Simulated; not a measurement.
# Hg3Se3As, r2SCAN: a self-consistent calculation at fixed positions

Program: an electronic-structure code (development build), plane waves with its own PAW datasets. The cell is a known structure type with other elements put in, at an estimated volume. It was generated, and needn't be a real material.

## Input

Lengths are in Å, energies in eV and positions fractional. Keys for the starting density, mixing and convergence are left out.

```yaml
crystal:
  lattice:
    - [4.918664, 2.839788, 2.356842]
    - [-4.918664, 2.839788, 2.356842]
    - [0.0, -5.679586, 2.356842]
  atoms:
    - { symbol: Hg, position: [0.2052, 0.2052, 0.5896] }
    - { symbol: Hg, position: [0.5896, 0.2052, 0.2052] }
    - { symbol: Hg, position: [0.2052, 0.5896, 0.2052] }
    - { symbol: Se, position: [0.6532, 0.6532, 0.0376] }
    - { symbol: Se, position: [0.0376, 0.6532, 0.6532] }
    - { symbol: Se, position: [0.6532, 0.0376, 0.6532] }
    - { symbol: As, position: [0.745, 0.745, 0.745] }
kpoints:
  mp_grid: { grid: [4, 4, 4], shift: [0.0, 0.0, 0.0] }
magnetization:
  spin_polarized: false
scf:
  occupations: { method: fermi_dirac }
  lower_state_search: "off"
hamiltonian:
  pseudopotentials: { kind: paw }
  xc: r2scan
basis:
  ecutwfc: 500
```

## Result

- Free energy: -62780.3897 eV per cell, -8968.6271 eV per atom (its zero depends on the PAW datasets)
- Energy extrapolated to zero smearing: -62780.3244 eV per cell
- Valence electrons: 123
- k-points at the start of the run: 13
- Spin: not polarised

Electrons near each atom are the smooth valence density's integral over a sphere (radii in Å: Hg 1.40, Se 1.40, As 1.40). The spheres may overlap, only waves up to 11 Å⁻¹ are summed, and the values aren't ionic charges.

| Atom | Electrons |
|---|---|
| Hg 1 | 18.47 |
| Hg 2 | 18.47 |
| Hg 3 | 18.47 |
| Se 4 | 15.02 |
| Se 5 | 15.02 |
| Se 6 | 15.02 |
| As 7 | 14.50 |

Long-wave Fourier components of the smooth valence density, as its integral over the cell times exp(-iG·r), in electrons:

| h k l | d, Å | Re | Im |
|---|---|---|---|
| 0 0 1 | 5.441 | -7.69 | 8.83 |
| 0 1 0 | 5.441 | -7.69 | 8.83 |
| 1 0 0 | 5.441 | -7.69 | 8.83 |
| 0 1 -1 | 4.919 | -2.46 | 0.00 |
| 1 0 -1 | 4.919 | -2.46 | 0.00 |
| 1 -1 0 | 4.919 | -2.46 | 0.00 |
| 1 1 -1 | 3.649 | 3.56 | 21.8 |
| 1 -1 1 | 3.649 | 3.56 | 21.8 |
| 1 -1 -1 | 3.649 | 3.56 | -21.8 |
| 0 1 1 | 3.265 | -26.7 | 28.5 |
| 1 0 1 | 3.265 | -26.7 | 28.5 |
| 1 1 0 | 3.265 | -26.7 | 28.5 |
| 0 1 -2 | 2.930 | 3.73 | -4.09 |
| 1 0 -2 | 2.930 | 3.73 | -4.09 |

This state isn't known to be the ground state.
